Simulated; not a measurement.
# LuAl8Cd4, a composed functional: a self-consistent calculation at fixed positions

Program: an electronic-structure code (development build), plane waves with its own PAW datasets. The cell is a known structure type with other elements put in, at an estimated volume. It was generated, and needn't be a real material.

## Input

Lengths are in Å, energies in eV and positions fractional. Keys for the starting density, mixing and convergence are left out.

```yaml
crystal:
  lattice:
    - [0.0, 0.0, 5.513897]
    - [4.769142, -4.769142, 2.756949]
    - [4.769142, 4.769142, -2.756949]
  atoms:
    - { symbol: Lu, position: [0.0, 0.0, 0.0] }
    - { symbol: Al, position: [0.5, 0.7807, 0.7807] }
    - { symbol: Al, position: [0.2807, 0.2193, 0.7807] }
    - { symbol: Al, position: [0.5, 0.2193, 0.2193] }
    - { symbol: Al, position: [0.7193, 0.7807, 0.2193] }
    - { symbol: Al, position: [0.0, 0.34049, 0.34049] }
    - { symbol: Al, position: [0.34049, 0.65951, 0.34049] }
    - { symbol: Al, position: [0.0, 0.65951, 0.65951] }
    - { symbol: Al, position: [0.65951, 0.34049, 0.65951] }
    - { symbol: Cd, position: [0.5, 0.0, 0.5] }
    - { symbol: Cd, position: [0.5, 0.5, 0.0] }
    - { symbol: Cd, position: [0.0, 0.0, 0.5] }
    - { symbol: Cd, position: [0.0, 0.5, 0.0] }
kpoints:
  mp_grid: { grid: [4, 3, 3], shift: [0.5, 0.5, 0.5] }
magnetization:
  spin_polarized: false
scf:
  occupations: { method: fermi_dirac }
  lower_state_search: "off"
hamiltonian:
  pseudopotentials: { kind: paw }
  xc: { exchange: r2scan, correlation: pbesol }
basis:
  ecutwfc: 500
```

## Result

- Free energy: -52199.0327 eV per cell, -4015.3102 eV per atom (its zero depends on the PAW datasets)
- Energy extrapolated to zero smearing: -52198.9587 eV per cell
- Valence electrons: 129
- k-points at the start of the run: 12
- Spin: not polarised

Electrons near each atom are the smooth valence density's integral over a sphere (radii in Å: Lu 1.40, Al 1.40, Cd 1.40). The spheres may overlap, only waves up to 11 Å⁻¹ are summed, and the values aren't ionic charges.

| Atom | Electrons |
|---|---|
| Lu 1 | 22.70 |
| Al 2 | 2.03 |
| Al 3 | 2.03 |
| Al 4 | 2.03 |
| Al 5 | 2.03 |
| Al 6 | 1.91 |
| Al 7 | 1.91 |
| Al 8 | 1.91 |
| Al 9 | 1.91 |
| Cd 10 | 19.02 |
| Cd 11 | 19.02 |
| Cd 12 | 19.02 |
| Cd 13 | 19.02 |

Long-wave Fourier components of the smooth valence density, as its integral over the cell times exp(-iG·r), in electrons:

| h k l | d, Å | Re | Im |
|---|---|---|---|
| 0 0 1 | 6.745 | 19.7 | 0.00 |
| 0 1 0 | 6.745 | 19.7 | 0.00 |
| 1 0 -1 | 4.774 | 18.6 | 0.00 |
| 1 1 0 | 4.774 | 18.6 | 0.00 |
| 1 1 -1 | 4.774 | 18.6 | 0.00 |
| 1 0 0 | 4.774 | 18.7 | 0.00 |
| 0 1 1 | 4.769 | -44.2 | 0.00 |
| 0 1 -1 | 4.769 | -44.2 | 0.00 |
| 1 0 -2 | 3.374 | 17.9 | 0.00 |
| 1 1 1 | 3.374 | 17.8 | 0.00 |
| 1 2 0 | 3.374 | 17.9 | 0.00 |
| 1 -1 -1 | 3.374 | 17.8 | 0.00 |
| 1 0 1 | 3.374 | 17.9 | 0.00 |
| 1 1 -2 | 3.374 | 17.9 | 0.00 |

This state isn't known to be the ground state.
